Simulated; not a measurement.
# Sb4Nd3Ir7, r2SCAN: a self-consistent calculation at fixed positions

Program: an electronic-structure code (development build), plane waves with its own PAW datasets. The cell is a known structure type with other elements put in, at an estimated volume. It was generated, and needn't be a real material.

## Input

Lengths are in Å, energies in eV and positions fractional. Keys for the starting density, mixing and convergence are left out.

```yaml
crystal:
  lattice:
    - [0.0, 4.297195, 0.0]
    - [8.228033, -2.148598, 0.0]
    - [-1.794862, 2.148598, -8.064463]
  atoms:
    - { symbol: Sb, position: [0.3629, 0.1342, 0.4084] }
    - { symbol: Sb, position: [0.6371, 0.8658, 0.5916] }
    - { symbol: Nd, position: [0.174, 0.6627, 0.3147] }
    - { symbol: Nd, position: [0.826, 0.3373, 0.6853] }
    - { symbol: Nd, position: [0.5, 0.0, 0.0] }
    - { symbol: Ir, position: [0.1703, 0.0656, 0.725] }
    - { symbol: Ir, position: [0.8297, 0.9344, 0.275] }
    - { symbol: Ir, position: [0.37658, 0.60016, 0.847] }
    - { symbol: Ir, position: [0.62342, 0.39984, 0.153] }
    - { symbol: Ir, position: [0.01363, 0.70966, 0.6824] }
    - { symbol: Ir, position: [0.98637, 0.29034, 0.3176] }
    - { symbol: Ir, position: [0.5, 0.5, 0.5] }
    - { symbol: Sb, position: [0.1714, 0.3171, 0.9743] }
    - { symbol: Sb, position: [0.8286, 0.6829, 0.0257] }
kpoints:
  mp_grid: { grid: [5, 3, 3], shift: [0.5, 0.0, 0.5] }
magnetization:
  spin_polarized: false
scf:
  occupations: { method: fermi_dirac }
  lower_state_search: standard
hamiltonian:
  pseudopotentials: { kind: paw }
  xc: r2scan
basis:
  ecutwfc: 500
```

## Result

- Free energy: -131673.6188 eV per cell, -9405.2585 eV per atom (its zero depends on the PAW datasets)
- Energy extrapolated to zero smearing: -131673.0696 eV per cell
- Valence electrons: 221
- k-points at the start of the run: 23
- Spin: not polarised

Electrons near each atom are the smooth valence density's integral over a sphere (radii in Å: Sb 1.40, Nd 1.40, Ir 1.40). The spheres may overlap, only waves up to 11 Å⁻¹ are summed, and the values aren't ionic charges.

| Atom | Electrons |
|---|---|
| Sb 1 | 13.27 |
| Sb 2 | 13.27 |
| Nd 3 | 11.56 |
| Nd 4 | 11.56 |
| Nd 5 | 11.46 |
| Ir 6 | 16.05 |
| Ir 7 | 16.05 |
| Ir 8 | 16.10 |
| Ir 9 | 16.10 |
| Ir 10 | 16.00 |
| Ir 11 | 16.00 |
| Ir 12 | 15.87 |
| Sb 13 | 13.38 |
| Sb 14 | 13.38 |

Long-wave Fourier components of the smooth valence density, as its integral over the cell times exp(-iG·r), in electrons:

| h k l | d, Å | Re | Im |
|---|---|---|---|
| 0 0 1 | 8.065 | -8.99 | 0.00 |
| 0 1 0 | 8.031 | -13.8 | 0.00 |
| 0 1 -1 | 6.432 | 8.88 | 0.00 |
| 0 1 1 | 5.158 | -25.9 | 0.00 |
| 1 -1 1 | 4.076 | 2.18 | 0.00 |
| 1 0 0 | 4.076 | 2.18 | 0.00 |
| 0 0 2 | 4.032 | -10.5 | 0.00 |
| 0 2 0 | 4.016 | -0.77 | 0.00 |
| 1 0 1 | 3.967 | 17.9 | 0.00 |
| 1 -1 0 | 3.967 | 17.9 | 0.00 |
| 0 1 -2 | 3.966 | -22.1 | 0.00 |
| 0 2 -1 | 3.954 | -21.9 | 0.00 |
| 1 0 -1 | 3.379 | -15.8 | 0.00 |
| 1 -1 2 | 3.379 | -15.8 | 0.00 |

This state isn't known to be the ground state.
